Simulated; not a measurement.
# Sb2Mn2, PBE: a self-consistent calculation at fixed positions

Program: an electronic-structure code (development build), plane waves with its own PAW datasets. The cell is a crystal's, with a point defect. It was generated, and needn't be a real material.

## Input

Lengths are in Å, energies in eV and positions fractional. Keys for the starting density, mixing and convergence are left out.

```yaml
crystal:
  lattice:
    - [1.97457, 3.542316, -0.017664]
    - [-2.105605, 3.617969, 0.094095]
    - [-0.157195, 0.062068, 5.810665]
  atoms:
    - { symbol: Sb, position: [0.350306, 0.281929, 0.251561] }
    - { symbol: Mn, position: [0.718598, 0.698613, 0.729997] }
    - { symbol: Mn, position: [0.980543, 0.99261, 0.980859] }
    - { symbol: Sb, position: [0.029455, 0.991721, 0.477889] }
kpoints:
  mp_grid: { grid: [5, 5, 3], shift: [0.0, 0.0, 0.5] }
magnetization:
  spin_polarized: false
scf:
  occupations: { method: fermi_dirac, width: 0.0112 }
  lower_state_search: "off"
hamiltonian:
  pseudopotentials: { kind: paw }
  xc: pbe
basis:
  ecutwfc: 420
```

## Result

- Free energy: -20760.9452 eV per cell, -5190.2363 eV per atom (its zero depends on the PAW datasets)
- Energy extrapolated to zero smearing: -20760.9426 eV per cell
- Valence electrons: 60
- k-points at the start of the run: 38
- Spin: not polarised

Electrons near each atom are the smooth valence density's integral over a sphere (radii in Å: Sb 1.40, Mn 1.40). The spheres may overlap, only waves up to 11 Å⁻¹ are summed, and the values aren't ionic charges.

| Atom | Electrons |
|---|---|
| Sb 1 | 13.28 |
| Mn 2 | 14.23 |
| Mn 3 | 14.26 |
| Sb 4 | 13.38 |

Long-wave Fourier components of the smooth valence density, as its integral over the cell times exp(-iG·r), in electrons:

| h k l | d, Å | Re | Im |
|---|---|---|---|
| 0 0 1 | 5.803 | -0.98 | 0.55 |
| 0 1 0 | 3.596 | 15.9 | 2.03 |
| 1 1 0 | 3.578 | 4.52 | 2.40 |
| 1 0 0 | 3.487 | 12.9 | 2.65 |
| 0 1 1 | 3.139 | -17.1 | -2.68 |
| 1 1 1 | 3.073 | 14.1 | 0.55 |
| 1 0 -1 | 3.038 | 19.7 | -1.56 |
| 1 1 -1 | 3.019 | -8.61 | 6.47 |
| 0 1 -1 | 2.981 | 20.3 | 0.33 |
| 1 0 1 | 2.942 | -15.5 | 4.84 |
| 0 0 2 | 2.902 | -0.26 | 2.42 |
| 0 1 2 | 2.325 | 21.1 | 4.25 |
| 1 1 2 | 2.276 | 24.9 | 5.09 |
| 1 0 -2 | 2.271 | 17.8 | -6.89 |

This state isn't known to be the ground state.
